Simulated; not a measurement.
# Au3Ge3Sm3, r2SCAN: a self-consistent calculation at fixed positions

Program: an electronic-structure code (development build), plane waves with its own PAW datasets. The cell is a known structure type with other elements put in, at an estimated volume. It was generated, and needn't be a real material.

## Input

Lengths are in Å, energies in eV and positions fractional. Keys for the starting density, mixing and convergence are left out.

```yaml
crystal:
  lattice:
    - [7.273482, 0.0, 0.0]
    - [-3.636741, 6.299022, 0.0]
    - [0.0, 0.0, 4.061741]
  atoms:
    - { symbol: Au, position: [0.0, 0.0, 0.5] }
    - { symbol: Ge, position: [0.245, 0.0, 0.0] }
    - { symbol: Ge, position: [0.755, 0.755, 0.0] }
    - { symbol: Ge, position: [0.0, 0.245, 0.0] }
    - { symbol: Au, position: [0.3333, 0.6667, 0.0] }
    - { symbol: Au, position: [0.6667, 0.3333, 0.0] }
    - { symbol: Sm, position: [0.585, 0.0, 0.5] }
    - { symbol: Sm, position: [0.415, 0.415, 0.5] }
    - { symbol: Sm, position: [0.0, 0.585, 0.5] }
kpoints:
  mp_grid: { grid: [3, 3, 5], shift: [0.0, 0.0, 0.0] }
magnetization:
  spin_polarized: false
scf:
  occupations: { method: fermi_dirac }
  lower_state_search: standard
hamiltonian:
  pseudopotentials: { kind: paw }
  xc: r2scan
basis:
  ecutwfc: 500
```

## Result

- Free energy: -77164.7516 eV per cell, -8573.8613 eV per atom (its zero depends on the PAW datasets)
- Energy extrapolated to zero smearing: -77164.5290 eV per cell
- Valence electrons: 147
- k-points at the start of the run: 23 (the crystal's symmetry wasn't imposed)
- Spin: not polarised

Electrons near each atom are the smooth valence density's integral over a sphere (radii in Å: Au 1.40, Ge 1.40, Sm 1.40). The spheres may overlap, only waves up to 11 Å⁻¹ are summed, and the values aren't ionic charges.

| Atom | Electrons |
|---|---|
| Au 1 | 18.03 |
| Ge 2 | 12.94 |
| Ge 3 | 12.94 |
| Ge 4 | 12.94 |
| Au 5 | 18.07 |
| Au 6 | 18.07 |
| Sm 7 | 13.79 |
| Sm 8 | 13.79 |
| Sm 9 | 13.79 |

Long-wave Fourier components of the smooth valence density, as its integral over the cell times exp(-iG·r), in electrons:

| h k l | d, Å | Re | Im |
|---|---|---|---|
| 0 1 0 | 6.299 | 3.69 | 0.00 |
| 1 0 0 | 6.299 | 3.69 | 0.00 |
| 1 -1 0 | 6.299 | 3.67 | 0.00 |
| 0 0 1 | 4.062 | 15.0 | 0.00 |
| 1 1 0 | 3.637 | 18.0 | -1.32 |
| 1 -2 0 | 3.637 | 18.0 | -1.32 |
| 2 -1 0 | 3.637 | 18.0 | 1.32 |
| 0 1 1 | 3.414 | -8.00 | 0.00 |
| 0 1 -1 | 3.414 | -7.99 | 0.00 |
| 1 0 1 | 3.414 | -7.99 | 0.00 |
| 1 0 -1 | 3.414 | -8.00 | 0.00 |
| 1 -1 1 | 3.414 | -8.02 | 0.00 |
| 1 -1 -1 | 3.414 | -8.00 | 0.00 |
| 0 2 0 | 3.150 | 7.81 | 0.00 |

This state isn't known to be the ground state.
